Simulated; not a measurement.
# Pr2Te8K2, r2SCAN: a self-consistent calculation at fixed positions

Program: an electronic-structure code (development build), plane waves with its own PAW datasets. The cell is strained, with displaced atoms. It was generated, and needn't be a real material.

## Input

Lengths are in Å, energies in eV and positions fractional. Keys for the starting density, mixing and convergence are left out.

```yaml
crystal:
  lattice:
    - [6.882211, -0.019202, 0.068688]
    - [-0.019202, 6.844533, -0.048499]
    - [0.08682, -0.061301, 8.486205]
  atoms:
    - { symbol: Pr, position: [0.242443, 0.248545, 0.507453] }
    - { symbol: Pr, position: [0.738139, 0.749633, 0.499292] }
    - { symbol: Te, position: [0.617414, 0.102505, 0.278298] }
    - { symbol: Te, position: [0.367195, 0.601917, 0.290767] }
    - { symbol: Te, position: [0.873849, 0.407772, 0.285506] }
    - { symbol: Te, position: [0.110545, 0.911887, 0.292062] }
    - { symbol: Te, position: [0.595766, 0.381852, 0.737346] }
    - { symbol: Te, position: [0.397594, 0.866528, 0.724111] }
    - { symbol: Te, position: [0.894175, 0.114909, 0.716575] }
    - { symbol: Te, position: [0.101895, 0.616534, 0.709247] }
    - { symbol: K, position: [0.242096, 0.242315, 0.013326] }
    - { symbol: K, position: [0.748677, 0.745362, 0.983678] }
kpoints:
  mp_grid: { grid: [3, 3, 2], shift: [0.0, 0.0, 0.0] }
magnetization:
  spin_polarized: false
scf:
  occupations: { method: fermi_dirac }
  lower_state_search: standard
hamiltonian:
  pseudopotentials: { kind: paw }
  xc: r2scan
basis:
  ecutwfc: 500
```

## Result

- Free energy: -72950.9812 eV per cell, -6079.2484 eV per atom (its zero depends on the PAW datasets)
- Valence electrons: 172
- Spin: not polarised

Electrons near each atom are the smooth valence density's integral over a sphere (radii in Å: Pr 1.40, Te 1.40, K 1.40). The spheres may overlap, only waves up to 11 Å⁻¹ are summed, and the values aren't ionic charges.

| Atom | Electrons |
|---|---|
| Pr 1 | 10.38 |
| Pr 2 | 10.37 |
| Te 3 | 14.15 |
| Te 4 | 14.16 |
| Te 5 | 14.17 |
| Te 6 | 14.17 |
| Te 7 | 14.15 |
| Te 8 | 14.20 |
| Te 9 | 14.17 |
| Te 10 | 14.20 |
| K 11 | 7.84 |
| K 12 | 7.85 |

Long-wave Fourier components of the smooth valence density, as its integral over the cell times exp(-iG·r), in electrons:

| h k l | d, Å | Re | Im |
|---|---|---|---|
| 0 0 1 | 8.484 | -30.5 | 1.17 |
| 1 0 0 | 6.881 | 0.37 | -0.14 |
| 0 1 0 | 6.844 | -0.50 | 0.72 |
| 1 0 1 | 5.398 | -3.03 | 0.52 |
| 0 1 -1 | 5.364 | 2.32 | -1.07 |
| 1 0 -1 | 5.292 | -1.94 | 3.52 |
| 0 1 1 | 5.290 | -2.00 | -3.18 |
| 1 -1 0 | 4.866 | -8.17 | 1.38 |
| 1 1 0 | 4.840 | 10.3 | -0.57 |
| 1 -1 1 | 4.266 | 2.28 | -1.84 |
| 0 0 2 | 4.242 | -58.1 | 4.31 |
| 1 1 1 | 4.211 | -4.20 | 0.97 |
| 1 1 -1 | 4.196 | -4.49 | -1.85 |
| 1 -1 -1 | 4.177 | 6.12 | -2.86 |

This state isn't known to be the ground state.
